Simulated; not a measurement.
# PdCaF6, PBE with spin-orbit coupling: a self-consistent calculation at fixed positions

Program: an electronic-structure code (development build), plane waves with its own PAW datasets. The cell is a known structure type with other elements put in, at an estimated volume. It was generated, and needn't be a real material.

## Input

Lengths are in Å, energies in eV and positions fractional. Keys for the starting density, mixing and convergence are left out.

```yaml
crystal:
  lattice:
    - [2.696898, 4.671162, 0.0]
    - [-2.696898, 4.671162, 0.0]
    - [0.0, -3.114108, 4.768768]
  atoms:
    - { symbol: Pd, position: [0.0, 0.0, 0.0], spin: 1, spin_axis: [0.0, -0.54677, 0.83729] }
    - { symbol: Ca, position: [0.5, 0.5, 0.5] }
    - { symbol: F, position: [0.22, 0.63, 0.775] }
    - { symbol: F, position: [0.925, 0.22, 0.775] }
    - { symbol: F, position: [0.63, 0.925, 0.775] }
    - { symbol: F, position: [0.78, 0.37, 0.225] }
    - { symbol: F, position: [0.075, 0.78, 0.225] }
    - { symbol: F, position: [0.37, 0.075, 0.225] }
kpoints:
  mp_grid: { grid: [4, 4, 4], shift: [0.0, 0.0, 0.0] }
magnetization:
  noncollinear: true
  spin_orbit: true
scf:
  occupations: { method: fermi_dirac }
hamiltonian:
  pseudopotentials: { kind: paw_fr }
  xc: pbe
basis:
  ecutwfc: 420
```

## Result

- Free energy: -13643.8549 eV per cell, -1705.4819 eV per atom (its zero depends on the PAW datasets)
- Energy extrapolated to zero smearing: -13643.8549 eV per cell
- Valence electrons: 70
- k-points at the start of the run: 36
- Spin: spinor wavefunctions, with every site's spin moment under 0.01 μB

Electrons near each atom are the smooth valence density's integral over a sphere (radii in Å: Pd 1.40, Ca 1.40, F 0.96). The spheres may overlap, only waves up to 11 Å⁻¹ are summed, and the values aren't ionic charges.

| Atom | Electrons |
|---|---|
| Pd 1 | 18.06 |
| Ca 2 | 8.43 |
| F 3 | 6.69 |
| F 4 | 6.69 |
| F 5 | 6.69 |
| F 6 | 6.69 |
| F 7 | 6.69 |
| F 8 | 6.69 |

Long-wave Fourier components of the smooth valence density, as its integral over the cell times exp(-iG·r), in electrons:

| h k l | d, Å | Re | Im |
|---|---|---|---|
| 0 0 1 | 4.769 | 13.1 | 0.00 |
| 0 1 0 | 4.441 | 11.9 | 0.00 |
| 1 0 0 | 4.441 | 11.9 | 0.00 |
| 1 1 -1 | 4.441 | 11.9 | 0.00 |
| 0 1 -1 | 3.911 | 23.1 | 0.00 |
| 1 0 -1 | 3.911 | 23.1 | 0.00 |
| 1 1 0 | 3.911 | 23.1 | 0.00 |
| 0 1 1 | 2.840 | 14.7 | 0.00 |
| 1 0 1 | 2.840 | 14.7 | 0.00 |
| 1 1 -2 | 2.840 | 14.7 | 0.00 |
| 1 -1 0 | 2.697 | 1.15 | 0.00 |
| 1 2 -1 | 2.697 | 1.15 | 0.00 |
| 2 1 -1 | 2.697 | 1.15 | 0.00 |
| 0 1 -2 | 2.440 | 1.72 | 0.00 |

This state isn't known to be the ground state.
